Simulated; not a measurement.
# Ce2Pt4, PBE: a self-consistent calculation at fixed positions

Program: an electronic-structure code (development build), plane waves with its own PAW datasets. The cell is a known structure type with other elements put in, then strained and with its atoms displaced. It was generated, and needn't be a real material.

## Input

Lengths are in Å, energies in eV and positions fractional. Keys for the starting density, mixing and convergence are left out.

```yaml
crystal:
  lattice:
    - [0.00083, 3.924628, 3.917471]
    - [3.914966, 0.007998, 3.910304]
    - [3.931317, 3.933812, -0.008354]
  atoms:
    - { symbol: Ce, position: [0.999749, 0.999262, 0.002964] }
    - { symbol: Ce, position: [0.252377, 0.260191, 0.249331] }
    - { symbol: Pt, position: [0.613729, 0.630505, 0.630025] }
    - { symbol: Pt, position: [0.120538, 0.616984, 0.635356] }
    - { symbol: Pt, position: [0.627, 0.625018, 0.119783] }
    - { symbol: Pt, position: [0.634455, 0.125604, 0.617732] }
kpoints:
  mp_grid: { grid: [4, 4, 4], shift: [0.0, 0.0, 0.0] }
magnetization:
  spin_polarized: false
scf:
  occupations: { method: fermi_dirac }
  lower_state_search: "off"
hamiltonian:
  pseudopotentials: { kind: paw }
  xc: pbe
basis:
  ecutwfc: 420
```

## Result

- Free energy: -63249.3552 eV per cell, -10541.5592 eV per atom (its zero depends on the PAW datasets)
- Energy extrapolated to zero smearing: -63249.1192 eV per cell
- Valence electrons: 96
- k-points at the start of the run: 36
- Spin: not polarised

Electrons near each atom are the smooth valence density's integral over a sphere (radii in Å: Ce 1.40, Pt 1.40). The spheres may overlap, only waves up to 11 Å⁻¹ are summed, and the values aren't ionic charges.

| Atom | Electrons |
|---|---|
| Ce 1 | 9.35 |
| Ce 2 | 9.35 |
| Pt 3 | 17.00 |
| Pt 4 | 17.01 |
| Pt 5 | 17.00 |
| Pt 6 | 17.00 |

Long-wave Fourier components of the smooth valence density, as its integral over the cell times exp(-iG·r), in electrons:

| h k l | d, Å | Re | Im |
|---|---|---|---|
| 0 0 1 | 4.542 | -11.7 | 13.3 |
| 1 1 1 | 4.529 | -11.9 | -12.8 |
| 1 0 0 | 4.528 | -12.4 | 12.9 |
| 0 1 0 | 4.517 | -13.3 | 12.4 |
| 1 0 1 | 3.925 | 0.57 | -0.05 |
| 0 1 1 | 3.923 | -2.06 | 0.32 |
| 1 1 0 | 3.918 | 0.14 | 0.51 |
| 1 1 2 | 2.781 | 7.78 | -0.90 |
| 1 0 -1 | 2.778 | 7.72 | -0.51 |
| 0 1 -1 | 2.773 | 7.68 | 1.78 |
| 2 1 1 | 2.773 | 7.73 | -2.27 |
| 1 -1 0 | 2.769 | 7.67 | 1.91 |
| 1 2 1 | 2.767 | 7.65 | 0.78 |
| 0 1 2 | 2.371 | 15.8 | 13.2 |

This state isn't known to be the ground state.
